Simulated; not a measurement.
# Ir2Ga2Si2, r2SCANh: a self-consistent calculation at fixed positions

Program: an electronic-structure code (development build), plane waves with its own PAW datasets. The cell is a known structure type with other elements put in, at an estimated volume. It was generated, and needn't be a real material.

## Input

Lengths are in Å, energies in eV and positions fractional. Keys for the starting density, mixing and convergence are left out.

```yaml
crystal:
  lattice:
    - [3.230369, 0.0, 0.0]
    - [0.0, 3.230369, 0.0]
    - [0.0, 0.0, 8.145199]
  atoms:
    - { symbol: Ir, position: [0.75, 0.75, 0.73063] }
    - { symbol: Ir, position: [0.25, 0.25, 0.26937] }
    - { symbol: Ga, position: [0.25, 0.25, 0.9146] }
    - { symbol: Ga, position: [0.75, 0.75, 0.0854] }
    - { symbol: Si, position: [0.75, 0.75, 0.4152] }
    - { symbol: Si, position: [0.25, 0.25, 0.5848] }
kpoints:
  mp_grid: { grid: [4, 4, 1], shift: [0, 0, 0] }
magnetization:
  spin_polarized: false
scf:
  occupations: { method: cold, width: 0.0157 }
hamiltonian:
  pseudopotentials: { kind: paw }
  xc: r2scanh
basis:
  ecutwfc: 500
```

## Result

The hybrid ran on the mesh above. Its free energy and density were then corrected to a 6×6×3 mesh, by adding the change that an r2SCAN run showed between the two meshes.

- Free energy: -32753.2224 eV per cell, -5458.8704 eV per atom (its zero depends on the PAW datasets)
- Valence electrons: 68
- k-points at the start of the run: 6
- Spin: not polarised

Electrons near each atom are the smooth valence density's integral over a sphere (radii in Å: Ir 1.40, Ga 1.40, Si 1.40). The spheres may overlap, only waves up to 11 Å⁻¹ are summed, and the values aren't ionic charges.

| Atom | Electrons |
|---|---|
| Ir 1 | 16.22 |
| Ir 2 | 16.22 |
| Ga 3 | 12.28 |
| Ga 4 | 12.28 |
| Si 5 | 3.68 |
| Si 6 | 3.68 |

Long-wave Fourier components of the smooth valence density, as its integral over the cell times exp(-iG·r), in electrons:

| h k l | d, Å | Re | Im |
|---|---|---|---|
| 0 0 1 | 8.145 | 11.4 | 0.00 |
| 0 0 2 | 4.073 | -12.7 | 0.00 |
| 0 1 1 | 3.003 | -9.56 | 0.00 |
| 0 1 -1 | 3.003 | 9.56 | 0.00 |
| 1 0 1 | 3.003 | -9.56 | 0.00 |
| 1 0 -1 | 3.003 | 9.56 | 0.00 |
| 0 0 3 | 2.715 | 5.99 | 0.00 |
| 0 1 2 | 2.531 | 17.5 | 0.00 |
| 0 1 -2 | 2.531 | -17.5 | 0.00 |
| 1 0 2 | 2.531 | 17.5 | 0.00 |
| 1 0 -2 | 2.531 | -17.5 | 0.00 |
| 1 1 0 | 2.284 | -30.0 | 0.00 |
| 1 -1 0 | 2.284 | 30.0 | 0.00 |
| 1 1 1 | 2.199 | -10.9 | 0.00 |

This state isn't known to be the ground state.
